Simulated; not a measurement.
# COs2Si2, PBE: a self-consistent calculation at fixed positions

Program: an electronic-structure code (development build), plane waves with its own PAW datasets. The cell is a known structure type with other elements put in, at an estimated volume. It was generated, and needn't be a real material.

## Input

Lengths are in Å, energies in eV and positions fractional. Keys for the starting density, mixing and convergence are left out.

```yaml
crystal:
  lattice:
    - [0.0, 3.814936, 0.0]
    - [3.814936, 0.0, 0.0]
    - [1.907468, 1.907468, -4.457125]
  atoms:
    - { symbol: C, position: [0.0, 0.0, 0.0] }
    - { symbol: Os, position: [0.75, 0.25, 0.5] }
    - { symbol: Os, position: [0.25, 0.75, 0.5] }
    - { symbol: Si, position: [0.375, 0.375, 0.25] }
    - { symbol: Si, position: [0.625, 0.625, 0.75] }
kpoints:
  mp_grid: { grid: [5, 5, 4], shift: [0.5, 0.5, 0.5] }
magnetization:
  spin_polarized: false
scf:
  occupations: { method: methfessel_paxton, width: 0.0663 }
  lower_state_search: "off"
hamiltonian:
  pseudopotentials: { kind: paw }
  xc: pbe
basis:
  ecutwfc: 420
```

## Result

- Free energy: -24282.9707 eV per cell, -4856.5941 eV per atom (its zero depends on the PAW datasets)
- Energy extrapolated to zero smearing: -24282.9705 eV per cell
- Valence electrons: 44
- k-points at the start of the run: 30
- Spin: not polarised

Electrons near each atom are the smooth valence density's integral over a sphere (radii in Å: C 1.06, Os 1.40, Si 1.40). The spheres may overlap, only waves up to 11 Å⁻¹ are summed, and the values aren't ionic charges.

| Atom | Electrons |
|---|---|
| C 1 | 3.03 |
| Os 2 | 15.71 |
| Os 3 | 15.71 |
| Si 4 | 5.07 |
| Si 5 | 5.07 |

Long-wave Fourier components of the smooth valence density, as its integral over the cell times exp(-iG·r), in electrons:

| h k l | d, Å | Re | Im |
|---|---|---|---|
| 0 0 1 | 4.457 | -21.5 | 0.00 |
| 0 1 0 | 3.507 | 0.26 | 0.00 |
| 0 1 1 | 3.507 | 0.26 | 0.00 |
| 1 0 0 | 3.507 | 0.26 | 0.00 |
| 1 0 1 | 3.507 | 0.26 | 0.00 |
| 1 1 1 | 2.698 | -12.7 | 0.00 |
| 1 -1 0 | 2.698 | -12.7 | 0.00 |
| 0 1 2 | 2.344 | 2.22 | 0.00 |
| 0 1 -1 | 2.344 | 2.22 | 0.00 |
| 1 0 2 | 2.344 | 2.22 | 0.00 |
| 1 0 -1 | 2.344 | 2.22 | 0.00 |
| 1 1 0 | 2.308 | 14.5 | 0.00 |
| 1 1 2 | 2.308 | 14.5 | 0.00 |
| 1 -1 1 | 2.308 | 14.5 | 0.00 |

This state isn't known to be the ground state.
